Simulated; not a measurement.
# IrPb2Na3Br6, BLYP: a self-consistent calculation at fixed positions

Program: an electronic-structure code (development build), plane waves with its own PAW datasets. The cell is a known structure type with other elements put in, at an estimated volume. It was generated, and needn't be a real material.

## Input

Lengths are in Å, energies in eV and positions fractional. Keys for the starting density, mixing and convergence are left out.

```yaml
crystal:
  lattice:
    - [3.49792785, 6.04277465, 0.0]
    - [3.49792785, -6.04277465, 0.0]
    - [2.39794941, 0.0, -6.60623572]
  atoms:
    - { symbol: Ir, position: [0.0, 0.0, 0.0] }
    - { symbol: Pb, position: [0.66744, 0.33256, 0.0] }
    - { symbol: Pb, position: [0.33256, 0.66744, 0.0] }
    - { symbol: Na, position: [0.5, 0.5, 0.5] }
    - { symbol: Na, position: [0.8322, 0.1678, 0.5] }
    - { symbol: Na, position: [0.1678, 0.8322, 0.5] }
    - { symbol: Br, position: [0.6362, 0.9292, 0.2153] }
    - { symbol: Br, position: [0.0708, 0.3638, 0.7847] }
    - { symbol: Br, position: [0.3638, 0.0708, 0.7847] }
    - { symbol: Br, position: [0.9292, 0.6362, 0.2153] }
    - { symbol: Br, position: [0.7788, 0.7788, 0.7946] }
    - { symbol: Br, position: [0.2212, 0.2212, 0.2054] }
kpoints:
  mp_grid: { grid: [3, 3, 3], shift: [0.0, 0.0, 0.0] }
magnetization:
  spin_polarized: false
scf:
  occupations: { method: fermi_dirac }
  lower_state_search: "off"
hamiltonian:
  pseudopotentials: { kind: paw }
  xc: blyp
basis:
  ecutwfc: 420
```

## Result

- Free energy: -57069.0412 eV per cell, -4755.7534 eV per atom (its zero depends on the PAW datasets)
- Energy extrapolated to zero smearing: -57068.9815 eV per cell
- Valence electrons: 114
- k-points at the start of the run: 10
- Spin: not polarised

Electrons near each atom are the smooth valence density's integral over a sphere (radii in Å: Ir 1.40, Pb 1.40, Na 1.40, Br 1.40). The spheres may overlap, only waves up to 11 Å⁻¹ are summed, and the values aren't ionic charges.

| Atom | Electrons |
|---|---|
| Ir 1 | 16.34 |
| Pb 2 | 12.07 |
| Pb 3 | 12.07 |
| Na 4 | 8.28 |
| Na 5 | 8.27 |
| Na 6 | 8.27 |
| Br 7 | 6.28 |
| Br 8 | 6.28 |
| Br 9 | 6.28 |
| Br 10 | 6.28 |
| Br 11 | 6.31 |
| Br 12 | 6.31 |

Long-wave Fourier components of the smooth valence density, as its integral over the cell times exp(-iG·r), in electrons:

| h k l | d, Å | Re | Im |
|---|---|---|---|
| 0 0 1 | 6.606 | 22.7 | 0.00 |
| 1 -1 0 | 6.043 | 7.99 | 0.00 |
| 0 1 0 | 5.776 | 7.85 | 0.00 |
| 1 0 0 | 5.776 | 7.85 | 0.00 |
| 0 1 1 | 5.186 | 6.62 | 0.00 |
| 1 0 1 | 5.186 | 6.62 | 0.00 |
| 1 -1 1 | 4.459 | 4.62 | 0.00 |
| 1 -1 -1 | 4.459 | 4.62 | 0.00 |
| 0 1 -1 | 3.818 | 2.24 | 0.00 |
| 1 0 -1 | 3.818 | 2.24 | 0.00 |
| 1 1 1 | 3.450 | 5.91 | 0.00 |
| 1 -2 0 | 3.435 | 5.98 | 0.00 |
| 2 -1 0 | 3.435 | 5.98 | 0.00 |
| 0 1 2 | 3.329 | 0.08 | 0.00 |

This state isn't known to be the ground state.
